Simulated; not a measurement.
# Pd2Cl4Br, a composed functional: a self-consistent calculation at fixed positions

Program: an electronic-structure code (development build), plane waves with its own PAW datasets. The cell is a crystal's, with a point defect. It was generated, and needn't be a real material.

## Input

Lengths are in Å, energies in eV and positions fractional. Keys for the starting density, mixing and convergence are left out.

```yaml
crystal:
  lattice:
    - [4.040685, 0.0051, -0.008129]
    - [0.004471, 3.55784, 0.003587]
    - [-0.023469, 0.011812, 11.717344]
  atoms:
    - { symbol: Pd, position: [0.952091, 0.517672, 0.997622] }
    - { symbol: Pd, position: [0.475836, 0.972987, 0.495861] }
    - { symbol: Cl, position: [0.127157, 0.999777, 0.125796] }
    - { symbol: Cl, position: [0.341959, 0.475267, 0.640481] }
    - { symbol: Cl, position: [0.662772, 0.49951, 0.369672] }
    - { symbol: Cl, position: [0.79069, 0.925778, 0.886053] }
    - { symbol: Br, position: [0.934873, 0.040244, 0.664715] }
kpoints:
  mp_grid: { grid: [3, 4, 1], shift: [0, 0, 0] }
magnetization:
  spin_polarized: false
scf:
  occupations: { method: fermi_dirac, width: 0.0797 }
hamiltonian:
  pseudopotentials: { kind: paw }
  xc: { exchange: pbesol, correlation: pbesol, exx: { coeff: 0.14 } }
basis:
  ecutwfc: 420
```

## Result

The hybrid ran on the mesh above. Its free energy and density were then corrected to a 5×5×2 mesh, by adding the change that a PBEsol run showed between the two meshes.

- Free energy: -20837.2510 eV per cell, -2976.7501 eV per atom (its zero depends on the PAW datasets)
- Valence electrons: 71
- k-points at the start of the run: 7
- Spin: not polarised

Electrons near each atom are the smooth valence density's integral over a sphere (radii in Å: Pd 1.40, Cl 1.28, Br 1.40). The spheres may overlap, only waves up to 11 Å⁻¹ are summed, and the values aren't ionic charges.

| Atom | Electrons |
|---|---|
| Pd 1 | 17.42 |
| Pd 2 | 17.15 |
| Cl 3 | 6.15 |
| Cl 4 | 6.26 |
| Cl 5 | 6.15 |
| Cl 6 | 6.43 |
| Br 7 | 6.17 |

Long-wave Fourier components of the smooth valence density, as its integral over the cell times exp(-iG·r), in electrons:

| h k l | d, Å | Re | Im |
|---|---|---|---|
| 0 0 1 | 11.717 | -2.40 | 5.30 |
| 0 0 2 | 5.859 | 28.2 | -3.40 |
| 1 0 0 | 4.041 | 2.84 | 5.03 |
| 0 0 3 | 3.906 | 5.77 | -0.38 |
| 1 0 -1 | 3.825 | 31.5 | 3.89 |
| 1 0 1 | 3.815 | 29.6 | 7.98 |
| 0 1 0 | 3.558 | 3.12 | 4.07 |
| 0 1 1 | 3.406 | -15.8 | 3.29 |
| 0 1 -1 | 3.402 | -15.9 | -0.24 |
| 1 0 -2 | 3.333 | 10.6 | 6.76 |
| 1 0 2 | 3.320 | -13.0 | -2.46 |
| 0 1 2 | 3.044 | -2.99 | 1.15 |
| 0 1 -2 | 3.038 | 2.79 | 6.76 |
| 0 0 4 | 2.929 | 8.38 | 5.84 |

This state isn't known to be the ground state.
